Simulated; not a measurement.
# H4F6Zr2, r2SCAN: a self-consistent calculation at fixed positions

Program: an electronic-structure code (development build), plane waves with its own PAW datasets. The cell is a known structure type with other elements put in, at an estimated volume, with no exact symmetry. It was generated, and needn't be a real material.

## Input

Lengths are in Å, energies in eV and positions fractional. Keys for the starting density, mixing and convergence are left out.

```yaml
crystal:
  lattice:
    - [2.61268474, 4.44750385, 0.00419803]
    - [2.73455785, -4.52049735, -0.0065699]
    - [2.05040601, -0.03392478, -4.94360051]
  atoms:
    - { symbol: H, position: [0.735676, 0.256818, 0.753336] }
    - { symbol: H, position: [0.267694, 0.73048, 0.256622] }
    - { symbol: F, position: [0.513904, 0.00067, 0.504465] }
    - { symbol: F, position: [0.9866, 0.498798, 0.002853] }
    - { symbol: Zr, position: [0.056073, 0.882968, 0.7651] }
    - { symbol: Zr, position: [0.909573, 0.060242, 0.261375] }
    - { symbol: F, position: [0.867817, 0.700031, 0.525619] }
    - { symbol: F, position: [0.34764, 0.123207, 0.962626] }
    - { symbol: F, position: [0.157985, 0.307683, 0.494336] }
    - { symbol: F, position: [0.675503, 0.838434, 0.025278] }
    - { symbol: H, position: [0.440666, 0.567894, 0.749481] }
    - { symbol: H, position: [0.570238, 0.419429, 0.274534] }
kpoints:
  mp_grid: { grid: [4, 4, 4], shift: [0.5, 0.5, 0.5] }
magnetization:
  spin_polarized: false
scf:
  occupations: { method: fermi_dirac, width: 0.0608 }
  lower_state_search: "off"
hamiltonian:
  pseudopotentials: { kind: paw }
  xc: r2scan
total_charge: -2
basis:
  ecutwfc: 500
```

## Result

- Free energy: -13291.4125 eV per cell, -1107.6177 eV per atom (its zero depends on the PAW datasets)
- Energy extrapolated to zero smearing: -13291.3569 eV per cell
- Valence electrons: 72
- k-points at the start of the run: 32
- Spin: not polarised

Electrons near each atom are the smooth valence density's integral over a sphere (radii in Å: H 0.66, F 0.96, Zr 1.40). The spheres may overlap, only waves up to 11 Å⁻¹ are summed, and the values aren't ionic charges.

| Atom | Electrons |
|---|---|
| H 1 | 0.59 |
| H 2 | 0.61 |
| F 3 | 6.80 |
| F 4 | 6.82 |
| Zr 5 | 10.71 |
| Zr 6 | 10.43 |
| F 7 | 6.90 |
| F 8 | 6.78 |
| F 9 | 6.79 |
| F 10 | 6.83 |
| H 11 | 0.64 |
| H 12 | 0.62 |

Long-wave Fourier components of the smooth valence density, as its integral over the cell times exp(-iG·r), in electrons:

| h k l | d, Å | Re | Im |
|---|---|---|---|
| 0 0 1 | 4.943 | -0.09 | 1.32 |
| 1 -1 0 | 4.483 | 6.66 | -1.72 |
| 0 1 0 | 4.370 | 15.3 | 3.33 |
| 1 0 0 | 4.281 | 13.5 | 2.44 |
| 0 1 1 | 4.024 | -6.82 | 0.79 |
| 1 0 1 | 3.947 | 5.67 | 1.15 |
| 1 -1 -1 | 3.325 | -15.2 | -1.56 |
| 1 -1 1 | 3.317 | 10.6 | -2.80 |
| 0 1 -1 | 2.830 | 3.82 | 1.91 |
| 1 0 -1 | 2.808 | -5.88 | 0.17 |
| 1 1 1 | 2.652 | -1.31 | -3.53 |
| 1 -2 0 | 2.584 | -0.59 | -1.83 |
| 0 1 2 | 2.556 | 0.32 | 1.46 |
| 1 0 2 | 2.535 | -1.13 | -0.29 |

This state isn't known to be the ground state.
